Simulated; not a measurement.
# Cd3Nb, PBE: a self-consistent calculation at fixed positions

Program: an electronic-structure code (development build), plane waves with its own PAW datasets. The cell is strained, with displaced atoms. It was generated, and needn't be a real material.

## Input

Lengths are in Å, energies in eV and positions fractional. Keys for the starting density, mixing and convergence are left out.

```yaml
crystal:
  lattice:
    - [4.2103, -0.042196, 0.063373]
    - [-0.042196, 4.161788, -0.003856]
    - [0.063373, -0.003856, 4.152637]
  atoms:
    - { symbol: Cd, position: [0.000855, 0.497848, 0.495922] }
    - { symbol: Cd, position: [0.501137, 0.992092, 0.51607] }
    - { symbol: Cd, position: [0.501064, 0.488214, 0.977551] }
    - { symbol: Nb, position: [0.003767, 0.000422, 0.015134] }
kpoints:
  mp_grid: { grid: [4, 4, 4], shift: [0.5, 0.5, 0.0] }
magnetization:
  spin_polarized: false
scf:
  occupations: { method: gaussian, width: 0.0527 }
  lower_state_search: "off"
hamiltonian:
  pseudopotentials: { kind: paw }
  xc: pbe
basis:
  ecutwfc: 420
```

## Result

- Free energy: -29314.7556 eV per cell, -7328.6889 eV per atom (its zero depends on the PAW datasets)
- Energy extrapolated to zero smearing: -29314.7516 eV per cell
- Valence electrons: 73
- k-points at the start of the run: 32
- Spin: not polarised

Electrons near each atom are the smooth valence density's integral over a sphere (radii in Å: Cd 1.40, Nb 1.40). The spheres may overlap, only waves up to 11 Å⁻¹ are summed, and the values aren't ionic charges.

| Atom | Electrons |
|---|---|
| Cd 1 | 19.01 |
| Cd 2 | 19.01 |
| Cd 3 | 19.00 |
| Nb 4 | 11.25 |

Long-wave Fourier components of the smooth valence density, as its integral over the cell times exp(-iG·r), in electrons:

| h k l | d, Å | Re | Im |
|---|---|---|---|
| 1 0 0 | 4.208 | -6.94 | -0.08 |
| 0 1 0 | 4.161 | -6.91 | -0.63 |
| 0 0 1 | 4.151 | -7.06 | 2.59 |
| 1 0 1 | 3.001 | -6.75 | -4.33 |
| 1 -1 0 | 2.989 | -6.77 | -0.21 |
| 0 1 -1 | 2.941 | -6.58 | -0.66 |
| 0 1 1 | 2.937 | -6.44 | -2.28 |
| 1 1 0 | 2.930 | -6.76 | 0.04 |
| 1 0 -1 | 2.912 | -6.65 | 4.05 |
| 1 -1 1 | 2.452 | 39.3 | -1.63 |
| 1 1 1 | 2.417 | 38.6 | 1.45 |
| 1 -1 -1 | 2.400 | 38.4 | -2.11 |
| 1 1 -1 | 2.371 | 38.0 | 0.91 |
| 2 0 0 | 2.104 | 33.4 | -0.57 |

This state isn't known to be the ground state.
